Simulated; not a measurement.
# Au4Bi8, r2SCAN: a self-consistent calculation at fixed positions

Program: an electronic-structure code (development build), plane waves with its own PAW datasets. The cell is a known structure type with other elements put in, at an estimated volume, with no exact symmetry. It was generated, and needn't be a real material.

## Input

Lengths are in Å, energies in eV and positions fractional. Keys for the starting density, mixing and convergence are left out.

```yaml
crystal:
  lattice:
    - [6.97759532, 0.11765166, 0.04947964]
    - [0.11765166, 6.92582185, -0.04276059]
    - [0.04947964, -0.04276059, 6.90666812]
  atoms:
    - { symbol: Au, position: [0.991253, 0.01144, 0.990986] }
    - { symbol: Au, position: [0.5085, 0.011097, 0.503489] }
    - { symbol: Au, position: [0.508335, 0.487337, 0.01254] }
    - { symbol: Au, position: [0.996001, 0.506532, 0.499741] }
    - { symbol: Bi, position: [0.385936, 0.37484, 0.36456] }
    - { symbol: Bi, position: [0.098937, 0.621193, 0.877499] }
    - { symbol: Bi, position: [0.871526, 0.122496, 0.618946] }
    - { symbol: Bi, position: [0.621832, 0.887434, 0.117652] }
    - { symbol: Bi, position: [0.61804, 0.632435, 0.622807] }
    - { symbol: Bi, position: [0.883627, 0.362297, 0.133758] }
    - { symbol: Bi, position: [0.136577, 0.878907, 0.368699] }
    - { symbol: Bi, position: [0.368026, 0.133584, 0.881139] }
kpoints:
  mp_grid: { grid: [3, 3, 3], shift: [0.5, 0.5, 0.5] }
magnetization:
  spin_polarized: false
scf:
  occupations: { method: gaussian, width: 0.0197 }
  lower_state_search: "off"
hamiltonian:
  pseudopotentials: { kind: paw }
  xc: r2scan
basis:
  ecutwfc: 500
```

## Result

- Free energy: -151941.7998 eV per cell, -12661.8167 eV per atom (its zero depends on the PAW datasets)
- Energy extrapolated to zero smearing: -151941.7990 eV per cell
- Valence electrons: 196
- k-points at the start of the run: 14
- Spin: not polarised

Electrons near each atom are the smooth valence density's integral over a sphere (radii in Å: Au 1.40, Bi 1.40). The spheres may overlap, only waves up to 11 Å⁻¹ are summed, and the values aren't ionic charges.

| Atom | Electrons |
|---|---|
| Au 1 | 17.96 |
| Au 2 | 17.94 |
| Au 3 | 17.90 |
| Au 4 | 17.89 |
| Bi 5 | 12.86 |
| Bi 6 | 12.82 |
| Bi 7 | 12.85 |
| Bi 8 | 12.83 |
| Bi 9 | 12.81 |
| Bi 10 | 12.88 |
| Bi 11 | 12.81 |
| Bi 12 | 12.85 |

Long-wave Fourier components of the smooth valence density, as its integral over the cell times exp(-iG·r), in electrons:

| h k l | d, Å | Re | Im |
|---|---|---|---|
| 1 0 0 | 6.974 | 0.21 | 3.53 |
| 0 1 0 | 6.922 | 1.52 | -4.92 |
| 0 0 1 | 6.906 | 0.83 | -2.01 |
| 1 1 0 | 4.999 | -1.03 | 2.23 |
| 1 0 1 | 4.943 | -0.19 | 2.33 |
| 0 1 -1 | 4.920 | 2.34 | -4.84 |
| 1 0 -1 | 4.872 | 3.03 | -3.01 |
| 0 1 1 | 4.858 | -1.54 | -1.25 |
| 1 -1 0 | 4.832 | -0.72 | -1.19 |
| 1 1 1 | 4.052 | 26.0 | -3.22 |
| 1 1 -1 | 4.047 | 26.9 | 3.30 |
| 1 -1 1 | 3.995 | 29.4 | 1.28 |
| 1 -1 -1 | 3.924 | 29.4 | -0.67 |
| 2 0 0 | 3.487 | 56.4 | -0.23 |

This state isn't known to be the ground state.
